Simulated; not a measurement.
# TiNiSn, r2SCAN: a self-consistent calculation at fixed positions

Program: an electronic-structure code (development build), plane waves with its own PAW datasets. The cell is a known structure type with other elements put in, then strained and with its atoms displaced. It was generated, and needn't be a real material.

## Input

Lengths are in Å, energies in eV and positions fractional. Keys for the starting density, mixing and convergence are left out.

```yaml
crystal:
  lattice:
    - [0.011509, 3.056062, 2.993633]
    - [3.014681, -0.021832, 3.026973]
    - [3.023818, 3.09854, -0.030969]
  atoms:
    - { symbol: Ti, position: [0.192932, 0.33604, 0.267188] }
    - { symbol: Ni, position: [0.054329, 0.026397, 0.039452] }
    - { symbol: Sn, position: [0.51997, 0.55952, 0.399539] }
kpoints:
  mp_grid: { grid: [5, 5, 5], shift: [0.0, 0.5, 0.0] }
magnetization:
  spin_polarized: false
scf:
  occupations: { method: fermi_dirac }
  lower_state_search: "off"
hamiltonian:
  pseudopotentials: { kind: paw }
  xc: r2scan
basis:
  ecutwfc: 500
```

## Result

- Free energy: -14386.5716 eV per cell, -4795.5239 eV per atom (its zero depends on the PAW datasets)
- Energy extrapolated to zero smearing: -14386.5342 eV per cell
- Valence electrons: 44
- k-points at the start of the run: 63
- Spin: not polarised

Electrons near each atom are the smooth valence density's integral over a sphere (radii in Å: Ti 1.40, Ni 1.38, Sn 1.40). The spheres may overlap, only waves up to 11 Å⁻¹ are summed, and the values aren't ionic charges.

| Atom | Electrons |
|---|---|
| Ti 1 | 11.21 |
| Ni 2 | 17.67 |
| Sn 3 | 12.67 |

Long-wave Fourier components of the smooth valence density, as the integral over the cell of the density times exp(-iG·r), in electrons:

| h k l | d, Å | Re | Im |
|---|---|---|---|
| 0 0 1 | 3.544 | 5.75 | -17.3 |
| 0 1 0 | 3.530 | 1.56 | -5.98 |
| 1 1 1 | 3.497 | 3.79 | -3.50 |
| 1 0 0 | 3.479 | 7.47 | -11.3 |
| 1 0 1 | 3.088 | 11.6 | -5.56 |
| 1 1 0 | 3.025 | 12.0 | -9.27 |
| 0 1 1 | 3.013 | 14.6 | 1.05 |
| 0 1 -1 | 2.184 | 19.3 | -6.32 |
| 1 1 2 | 2.164 | 15.1 | -7.47 |
| 1 -1 0 | 2.149 | 19.7 | 3.57 |
| 2 1 1 | 2.139 | 15.8 | -9.45 |
| 1 2 1 | 2.136 | 15.6 | -14.0 |
| 1 0 -1 | 2.134 | 19.9 | -2.55 |
| 1 0 2 | 1.869 | 3.89 | -7.27 |

This state isn't known to be the ground state. Spin polarisation was switched off, and a magnetic state may lie much lower.
